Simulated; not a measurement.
# CuO, PBEsol with spin-orbit coupling: a self-consistent calculation at fixed positions

Program: an electronic-structure code (development build), plane waves with its own PAW datasets. The cell is a crystal's, with a point defect. It was generated, and needn't be a real material.

## Input

Lengths are in Å, energies in eV and positions fractional. Keys for the starting density, mixing and convergence are left out.

```yaml
crystal:
  lattice:
    - [-0.003354, 2.03525, 2.110644]
    - [1.907414, 0.057654, 2.049636]
    - [1.906616, 1.973443, 0.058453]
  atoms:
    - { symbol: Cu, position: [0.953175, 0.029782, 0.936773], spin: 1, spin_axis: [0.69467, 0.71902, 0.0213] }
    - { symbol: O, position: [0.513576, 0.474311, 0.503456] }
kpoints:
  mp_grid: { grid: [8, 8, 8], shift: [0.5, 0.5, 0.5] }
magnetization:
  noncollinear: true
  spin_orbit: true
scf:
  occupations: { method: fermi_dirac }
hamiltonian:
  pseudopotentials: { kind: paw_fr }
  xc: pbesol
basis:
  ecutwfc: 420
```

## Result

- Free energy: -7147.5132 eV per cell, -3573.7566 eV per atom (its zero depends on the PAW datasets)
- Energy extrapolated to zero smearing: -7147.4890 eV per cell
- Valence electrons: 25
- k-points at the start of the run: 512
- Spin: spinor wavefunctions, with every site's spin moment under 0.01 μB

Electrons near each atom are the smooth valence density's integral over a sphere (radii in Å: Cu 1.40, O 0.95). The spheres may overlap, only waves up to 11 Å⁻¹ are summed, and the values aren't ionic charges.

| Atom | Electrons |
|---|---|
| Cu 1 | 20.00 |
| O 2 | 5.85 |

Long-wave Fourier components of the smooth valence density, as its integral over the cell times exp(-iG·r), in electrons:

| h k l | d, Å | Re | Im |
|---|---|---|---|
| 1 0 0 | 2.327 | 8.53 | 3.99 |
| 1 1 1 | 2.322 | 7.49 | 5.93 |
| 0 1 0 | 2.238 | 8.73 | -2.86 |
| 0 0 1 | 2.237 | 7.93 | 4.86 |
| 1 1 0 | 2.048 | 14.6 | 1.47 |
| 1 0 1 | 1.973 | 11.6 | 6.91 |
| 0 1 1 | 1.909 | 13.5 | 2.68 |
| 2 1 1 | 1.465 | 7.54 | 5.94 |
| 1 0 -1 | 1.397 | 9.33 | -0.91 |
| 1 2 1 | 1.395 | 8.93 | 2.77 |
| 0 1 -1 | 1.381 | 7.89 | -4.00 |
| 1 -1 0 | 1.373 | 8.25 | 3.21 |
| 1 1 2 | 1.370 | 6.21 | 6.07 |
| 2 1 0 | 1.244 | 4.99 | 2.60 |

This state isn't known to be the ground state.
